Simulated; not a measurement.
# Co4Sb4S4, a composed functional: a self-consistent calculation at fixed positions

Program: an electronic-structure code (development build), plane waves with its own PAW datasets. The cell is strained, with displaced atoms. It was generated, and needn't be a real material.

## Input

Lengths are in Å, energies in eV and positions fractional. Keys for the starting density, mixing and convergence are left out.

```yaml
crystal:
  lattice:
    - [5.002479, -0.053516, -0.049882]
    - [-0.101201, 5.863064, 3.722738]
    - [0.027335, -5.900395, 3.783287]
  atoms:
    - { symbol: Co, position: [0.301557, 0.004289, 0.981919] }
    - { symbol: Co, position: [0.245352, 0.515098, 0.516845] }
    - { symbol: Co, position: [0.691593, 0.513483, 0.004343] }
    - { symbol: Co, position: [0.734666, 0.995957, 0.5077] }
    - { symbol: Sb, position: [0.058117, 0.687937, 0.305781] }
    - { symbol: Sb, position: [0.015045, 0.19539, 0.82525] }
    - { symbol: Sb, position: [0.94598, 0.182716, 0.295873] }
    - { symbol: Sb, position: [0.949918, 0.693999, 0.816157] }
    - { symbol: S, position: [0.464247, 0.815639, 0.19259] }
    - { symbol: S, position: [0.495314, 0.292061, 0.669815] }
    - { symbol: S, position: [0.550931, 0.307108, 0.172837] }
    - { symbol: S, position: [0.563585, 0.806942, 0.666276] }
kpoints:
  mp_grid: { grid: [4, 3, 3], shift: [0.5, 0.5, 0.5] }
magnetization:
  spin_polarized: false
scf:
  occupations: { method: fermi_dirac }
  lower_state_search: "off"
hamiltonian:
  pseudopotentials: { kind: paw }
  xc: { exchange: r2scan, correlation: pbesol }
basis:
  ecutwfc: 500
```

## Result

- Free energy: -50214.0091 eV per cell, -4184.5008 eV per atom (its zero depends on the PAW datasets)
- Energy extrapolated to zero smearing: -50213.9862 eV per cell
- Valence electrons: 152
- k-points at the start of the run: 18
- Spin: not polarised

Electrons near each atom are the smooth valence density's integral over a sphere (radii in Å: Co 1.39, Sb 1.40, S 1.32). The spheres may overlap, only waves up to 11 Å⁻¹ are summed, and the values aren't ionic charges.

| Atom | Electrons |
|---|---|
| Co 1 | 16.74 |
| Co 2 | 16.73 |
| Co 3 | 16.93 |
| Co 4 | 17.12 |
| Sb 5 | 13.19 |
| Sb 6 | 13.10 |
| Sb 7 | 13.13 |
| Sb 8 | 13.22 |
| S 9 | 5.46 |
| S 10 | 5.37 |
| S 11 | 5.45 |
| S 12 | 5.49 |

Long-wave Fourier components of the smooth valence density, as its integral over the cell times exp(-iG·r), in electrons:

| h k l | d, Å | Re | Im |
|---|---|---|---|
| 0 0 1 | 6.357 | 2.12 | 2.23 |
| 0 1 0 | 6.297 | 1.07 | 2.68 |
| 0 1 -1 | 5.880 | -0.06 | -3.58 |
| 1 0 0 | 5.001 | 17.6 | 3.99 |
| 1 -1 0 | 3.971 | -3.83 | 3.06 |
| 1 0 -1 | 3.940 | -4.96 | 1.00 |
| 1 0 1 | 3.921 | -5.89 | 0.21 |
| 1 1 0 | 3.863 | 1.30 | 2.41 |
| 1 -1 1 | 3.851 | 10.2 | -43.4 |
| 1 1 -1 | 3.769 | -3.30 | -43.6 |
| 0 1 1 | 3.752 | -0.27 | -1.69 |
| 0 1 -2 | 3.490 | -0.20 | -3.26 |
| 0 2 -1 | 3.460 | -0.49 | -4.18 |
| 0 0 2 | 3.178 | 18.1 | 14.5 |

This state isn't known to be the ground state.
